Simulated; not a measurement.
# Pr2Rb2Eu4, PBE: a self-consistent calculation at fixed positions

Program: an electronic-structure code (development build), plane waves with its own PAW datasets. The cell is a known structure type with other elements put in, at an estimated volume. It was generated, and needn't be a real material.

## Input

Lengths are in Å, energies in eV and positions fractional. Keys for the starting density, mixing and convergence are left out.

```yaml
crystal:
  lattice:
    - [2.29505523, 1.32505208, 8.33333501]
    - [-2.29505622, 3.97515624, 0.0]
    - [6.88516766, -1.32505208, -8.33333501]
  atoms:
    - { symbol: Pr, position: [0.0, 0.0, 0.0], spin: 2.0 }
    - { symbol: Pr, position: [0.5, 0.0, 0.5], spin: 2.0 }
    - { symbol: Rb, position: [0.0, 0.5, 0.5] }
    - { symbol: Rb, position: [0.5, 0.5, 0.0] }
    - { symbol: Eu, position: [0.02792, 0.73604, 0.23604], spin: 7.0 }
    - { symbol: Eu, position: [0.52792, 0.73604, 0.73604], spin: 7.0 }
    - { symbol: Eu, position: [0.47208, 0.26396, 0.26396], spin: 7.0 }
    - { symbol: Eu, position: [0.97208, 0.26396, 0.76396], spin: 7.0 }
kpoints:
  mp_grid: { grid: [3, 5, 3], shift: [0.0, 0.5, 0.0] }
magnetization:
  spin_polarized: true
scf:
  occupations: { method: fermi_dirac, width: 0.0235 }
hamiltonian:
  pseudopotentials: { kind: paw }
  xc: pbe
basis:
  ecutwfc: 420
```

## Result

- Free energy: -55464.2374 eV per cell, -6933.0297 eV per atom (its zero depends on the PAW datasets)
- Energy extrapolated to zero smearing: -55464.2116 eV per cell
- Valence electrons: 112
- k-points at the start of the run: 23
- Spin: collinear
- Total spin moment of the cell: about 34.5 μB

Electrons near each atom are the smooth valence density's integral over a sphere (radii in Å: Pr 1.40, Rb 1.40, Eu 1.40). The spheres may overlap, only waves up to 11 Å⁻¹ are summed, and the values aren't ionic charges. The spin moments are the program's own, from other spheres that don't overlap.

| Atom | Electrons | Spin moment, μB |
|---|---|---|
| Pr 1 | 10.64 | 2.48 |
| Pr 2 | 10.64 | 2.48 |
| Rb 3 | 7.50 | 0.04 |
| Rb 4 | 7.50 | 0.04 |
| Eu 5 | 14.89 | 6.91 |
| Eu 6 | 14.89 | 6.91 |
| Eu 7 | 14.89 | 6.91 |
| Eu 8 | 14.89 | 6.91 |

Long-wave Fourier components of the smooth valence density, as its integral over the cell times exp(-iG·r), in electrons:

| h k l | d, Å | Re | Im |
|---|---|---|---|
| 1 0 -1 | 8.333 | 23.5 | 0.00 |
| 2 0 -2 | 4.167 | -14.7 | 0.00 |
| 0 1 0 | 3.926 | 0.23 | 0.00 |
| 0 1 -2 | 3.926 | 0.22 | 0.00 |
| 1 0 1 | 3.926 | 0.23 | 0.00 |
| 1 1 -1 | 3.788 | -20.0 | 0.00 |
| 1 -1 1 | 3.788 | -20.0 | 0.00 |
| 0 0 2 | 3.788 | -20.0 | 0.00 |
| 1 1 -3 | 3.354 | 61.6 | 0.00 |
| 1 -1 -1 | 3.354 | 61.6 | 0.00 |
| 2 0 0 | 3.354 | 61.6 | 0.00 |
| 2 1 -2 | 3.112 | -14.0 | 0.00 |
| 2 -1 0 | 3.112 | -14.0 | 0.00 |
| 1 0 -3 | 3.112 | -14.0 | 0.00 |

A later search on this cell and these settings reached a state 12 meV per atom lower, so the state above isn't the ground state. An open f shell has many self-consistent states, and a run often ends in a higher one.
